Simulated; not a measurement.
# Tm2Cl4, PBE +U: a self-consistent calculation at fixed positions

Program: an electronic-structure code (development build), plane waves with its own PAW datasets. The cell is a known structure type with other elements put in, at an estimated volume. It was generated, and needn't be a real material.

## Input

Lengths are in Å, energies in eV and positions fractional. Keys for the starting density, mixing and convergence are left out.

```yaml
crystal:
  lattice:
    - [3.23924281, 3.23924281, 0.0]
    - [-3.23924281, 3.23924281, 0.0]
    - [0.0, 0.0, 6.47848561]
  atoms:
    - { symbol: Tm, position: [0.0, 0.0, 0.0], spin: 1.0 }
    - { symbol: Tm, position: [0.5, 0.5, 0.5], spin: 1.0 }
    - { symbol: Cl, position: [0.5, 0.0, 0.25] }
    - { symbol: Cl, position: [0.0, 0.5, 0.75] }
    - { symbol: Cl, position: [0.5, 0.0, 0.75] }
    - { symbol: Cl, position: [0.0, 0.5, 0.25] }
kpoints:
  mp_grid: { grid: [4, 4, 3], shift: [0.5, 0.5, 0.5] }
magnetization:
  spin_polarized: true
scf:
  occupations: { method: fermi_dirac }
hamiltonian:
  pseudopotentials: { kind: paw }
  xc: pbe
  hubbard:
    projectors: all-electron-ortho-atomic
    sites: [{ species: Tm, l: f, u_eff: 4.91 }]
basis:
  ecutwfc: 420
```

## Result

- Free energy: -30153.6949 eV per cell, -5025.6158 eV per atom (its zero depends on the PAW datasets)
- Energy extrapolated to zero smearing: -30153.6949 eV per cell
- Valence electrons: 74
- k-points at the start of the run: 6
- Spin: collinear
- Total spin moment of the cell: about 2.0 μB

Electrons near each atom are the smooth valence density's integral over a sphere (radii in Å: Tm 1.40, Cl 1.28). The spheres may overlap, only waves up to 11 Å⁻¹ are summed, and the values aren't ionic charges. The spin moments are the program's own, from other spheres that don't overlap.

| Atom | Electrons | Spin moment, μB |
|---|---|---|
| Tm 1 | 20.89 | 1.00 |
| Tm 2 | 20.89 | 1.00 |
| Cl 3 | 6.33 | 0.00 |
| Cl 4 | 6.33 | 0.00 |
| Cl 5 | 6.33 | 0.00 |
| Cl 6 | 6.33 | 0.00 |

Long-wave Fourier components of the smooth valence density, as the integral over the cell of the density times exp(-iG·r), in electrons:

| h k l | d, Å | Re | Im |
|---|---|---|---|
| 0 1 1 | 3.740 | 35.4 | 0.00 |
| 0 1 -1 | 3.740 | 35.4 | 0.00 |
| 1 0 1 | 3.740 | 35.4 | 0.00 |
| 1 0 -1 | 3.740 | 35.4 | 0.00 |
| 1 1 0 | 3.239 | 17.4 | 0.00 |
| 1 -1 0 | 3.239 | 17.4 | 0.00 |
| 0 0 2 | 3.239 | 17.4 | 0.00 |
| 0 2 0 | 2.291 | 35.1 | 0.00 |
| 2 0 0 | 2.291 | 35.1 | 0.00 |
| 1 1 2 | 2.291 | 35.1 | 0.00 |
| 1 1 -2 | 2.291 | 35.1 | 0.00 |
| 1 -1 2 | 2.291 | 35.1 | 0.00 |
| 1 -1 -2 | 2.291 | 35.1 | 0.00 |
| 1 2 1 | 1.953 | 23.0 | 0.00 |

This state isn't known to be the ground state. An open f shell has many self-consistent states, and a run often ends in a higher one.
